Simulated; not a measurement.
# Rb3Cl6Sc, PBE: a self-consistent calculation at fixed positions

Program: an electronic-structure code (development build), plane waves with its own PAW datasets. The cell is strained, with displaced atoms. It was generated, and needn't be a real material.

## Input

Lengths are in Å, energies in eV and positions fractional. Keys for the starting density, mixing and convergence are left out.

```yaml
crystal:
  lattice:
    - [-0.062182, 5.487889, 5.257304]
    - [5.377937, -0.012521, 5.207643]
    - [5.318563, 5.378854, 0.046853]
  atoms:
    - { symbol: Rb, position: [0.278645, 0.223445, 0.253235] }
    - { symbol: Rb, position: [0.714666, 0.741624, 0.756528] }
    - { symbol: Rb, position: [0.45809, 0.496282, 0.498022] }
    - { symbol: Cl, position: [0.215545, 0.743426, 0.791177] }
    - { symbol: Cl, position: [0.761112, 0.237055, 0.770039] }
    - { symbol: Cl, position: [0.755736, 0.242257, 0.267507] }
    - { symbol: Cl, position: [0.243095, 0.79594, 0.216593] }
    - { symbol: Cl, position: [0.798266, 0.782139, 0.194961] }
    - { symbol: Cl, position: [0.209767, 0.192104, 0.820621] }
    - { symbol: Sc, position: [0.033061, 0.934325, 0.015986] }
kpoints:
  mp_grid: { grid: [3, 3, 3], shift: [0.5, 0.0, 0.0] }
magnetization:
  spin_polarized: false
scf:
  occupations: { method: fermi_dirac }
  lower_state_search: "off"
hamiltonian:
  pseudopotentials: { kind: paw }
  xc: pbe
basis:
  ecutwfc: 420
```

## Result

- Free energy: -18432.3914 eV per cell, -1843.2391 eV per atom (its zero depends on the PAW datasets)
- Energy extrapolated to zero smearing: -18432.3914 eV per cell
- Valence electrons: 80
- k-points at the start of the run: 14
- Spin: not polarised

Electrons near each atom are the smooth valence density's integral over a sphere (radii in Å: Rb 1.40, Cl 1.28, Sc 1.40). The spheres may overlap, only waves up to 11 Å⁻¹ are summed, and the values aren't ionic charges.

| Atom | Electrons |
|---|---|
| Rb 1 | 7.42 |
| Rb 2 | 7.42 |
| Rb 3 | 7.60 |
| Cl 4 | 6.33 |
| Cl 5 | 6.20 |
| Cl 6 | 6.24 |
| Cl 7 | 6.34 |
| Cl 8 | 6.43 |
| Cl 9 | 6.33 |
| Sc 10 | 10.30 |

Long-wave Fourier components of the smooth valence density, as its integral over the cell times exp(-iG·r), in electrons:

| h k l | d, Å | Re | Im |
|---|---|---|---|
| 1 0 0 | 6.249 | 4.76 | -3.61 |
| 0 1 0 | 6.172 | 7.69 | 3.33 |
| 1 1 1 | 6.157 | 6.05 | -1.04 |
| 0 0 1 | 6.084 | 9.64 | -1.24 |
| 1 0 1 | 5.438 | 13.5 | -3.00 |
| 0 1 1 | 5.378 | 13.4 | 3.17 |
| 1 1 0 | 5.208 | 14.9 | 1.60 |
| 1 -1 0 | 3.868 | 12.6 | -6.30 |
| 2 1 1 | 3.796 | 13.5 | 4.69 |
| 1 1 2 | 3.782 | 13.9 | 4.51 |
| 1 0 -1 | 3.742 | 16.0 | -2.06 |
| 1 2 1 | 3.741 | 13.3 | 5.26 |
| 0 1 -1 | 3.728 | 15.4 | 7.54 |
| 2 0 1 | 3.300 | 5.91 | -5.98 |

This state isn't known to be the ground state.
